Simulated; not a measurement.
# Ni4C4O12, PBE +U: a self-consistent calculation at fixed positions

Program: an electronic-structure code (development build), plane waves with its own PAW datasets. The cell matches entry 1548823 of the Crystallography Open Database, at 1.033 times its volume per atom.

## Input

Lengths are in Å, energies in eV and positions fractional. Keys for the starting density, mixing and convergence are left out.

```yaml
crystal:
  lattice:
    - [2.33084758, -1.34572243, 9.92983423]
    - [-2.33084758, 1.34571233, 4.96491712]
    - [2.33084758, 4.03714709, 0.0]
  atoms:
    - { symbol: Ni, position: [0.0, 0.0, 0.0], spin: 2.0 }
    - { symbol: Ni, position: [0.5, 0.0, 0.5], spin: 2.0 }
    - { symbol: Ni, position: [0.0, 0.5, 0.5], spin: -2.0 }
    - { symbol: Ni, position: [0.5, 0.5, 0.0], spin: -2.0 }
    - { symbol: C, position: [0.25, 0.25, 0.0], spin: 0.0 }
    - { symbol: C, position: [0.75, 0.25, 0.5], spin: 0.0 }
    - { symbol: C, position: [0.25, 0.75, 0.5], spin: 0.0 }
    - { symbol: C, position: [0.75, 0.75, 0.0], spin: 0.0 }
    - { symbol: O, position: [0.25, 0.25, 0.7201], spin: 0.0 }
    - { symbol: O, position: [0.75, 0.25, 0.2201], spin: 0.0 }
    - { symbol: O, position: [0.38995, 0.9701, 0.13995], spin: 0.0 }
    - { symbol: O, position: [0.88995, 0.9701, 0.63995], spin: 0.0 }
    - { symbol: O, position: [0.11005, 0.5299, 0.13995], spin: 0.0 }
    - { symbol: O, position: [0.61005, 0.5299, 0.63995], spin: 0.0 }
    - { symbol: O, position: [0.25, 0.75, 0.7799], spin: 0.0 }
    - { symbol: O, position: [0.75, 0.75, 0.2799], spin: 0.0 }
    - { symbol: O, position: [0.11005, 0.0299, 0.36005], spin: 0.0 }
    - { symbol: O, position: [0.61005, 0.0299, 0.86005], spin: 0.0 }
    - { symbol: O, position: [0.38995, 0.4701, 0.36005], spin: 0.0 }
    - { symbol: O, position: [0.88995, 0.4701, 0.86005], spin: 0.0 }
kpoints:
  mp_grid: { grid: [3, 5, 4], shift: [0.0, 0.0, 0.5] }
magnetization:
  spin_polarized: true
scf:
  occupations: { method: fermi_dirac }
hamiltonian:
  pseudopotentials: { kind: paw }
  xc: pbe
  hubbard:
    projectors: all-electron-ortho-atomic
    sites: [{ species: Ni, l: d, u_eff: 5.45 }]
basis:
  ecutwfc: 420
```

## Result

- Free energy: -31160.9260 eV per cell, -1558.0463 eV per atom (its zero depends on the PAW datasets)
- Energy extrapolated to zero smearing: -31160.9260 eV per cell
- Valence electrons: 160
- k-points at the start of the run: 30
- Spin: collinear
- Total spin moment of the cell: about 0.0 μB

Electrons near each atom are the smooth valence density's integral over a sphere (radii in Å: Ni 1.38, C 1.06, O 0.95). The spheres may overlap, only waves up to 11 Å⁻¹ are summed, and the values aren't ionic charges. The spin moments are the program's own, from other spheres that don't overlap.

| Atom | Electrons | Spin moment, μB |
|---|---|---|
| Ni 1 | 17.36 | 1.72 |
| Ni 2 | 17.36 | 1.72 |
| Ni 3 | 17.36 | -1.72 |
| Ni 4 | 17.36 | -1.72 |
| C 5 | 5.72 | 0.00 |
| C 6 | 5.72 | 0.00 |
| C 7 | 5.72 | 0.00 |
| C 8 | 5.72 | 0.00 |
| O 9 | 5.95 | 0.00 |
| O 10 | 5.95 | 0.00 |
| O 11 | 5.95 | 0.00 |
| O 12 | 5.95 | 0.00 |
| O 13 | 5.95 | 0.00 |
| O 14 | 5.95 | 0.00 |
| O 15 | 5.95 | 0.00 |
| O 16 | 5.95 | 0.00 |
| O 17 | 5.95 | 0.00 |
| O 18 | 5.95 | 0.00 |
| O 19 | 5.95 | 0.00 |
| O 20 | 5.95 | 0.00 |

Long-wave Fourier components of the smooth valence density, as its integral over the cell times exp(-iG·r), in electrons:

| h k l | d, Å | Re | Im |
|---|---|---|---|
| 1 1 -1 | 3.549 | 35.8 | 0.00 |
| 2 0 0 | 3.549 | 35.8 | 0.00 |
| 1 1 1 | 3.549 | 35.8 | 0.00 |
| 3 1 -1 | 2.737 | 68.8 | 0.00 |
| 2 2 0 | 2.737 | 68.8 | 0.00 |
| 3 1 1 | 2.737 | 68.8 | 0.00 |
| 4 2 0 | 2.482 | -4.11 | 0.00 |
| 1 -1 -1 | 2.331 | 33.4 | 0.00 |
| 0 0 2 | 2.331 | 33.4 | 0.00 |
| 1 -1 1 | 2.331 | 33.4 | 0.00 |
| 2 1 -2 | 2.110 | -30.2 | 0.00 |
| 3 0 -1 | 2.110 | 30.2 | 0.00 |
| 1 2 -1 | 2.110 | 30.2 | 0.00 |
| 3 0 1 | 2.110 | -30.2 | 0.00 |

This state isn't known to be the ground state.
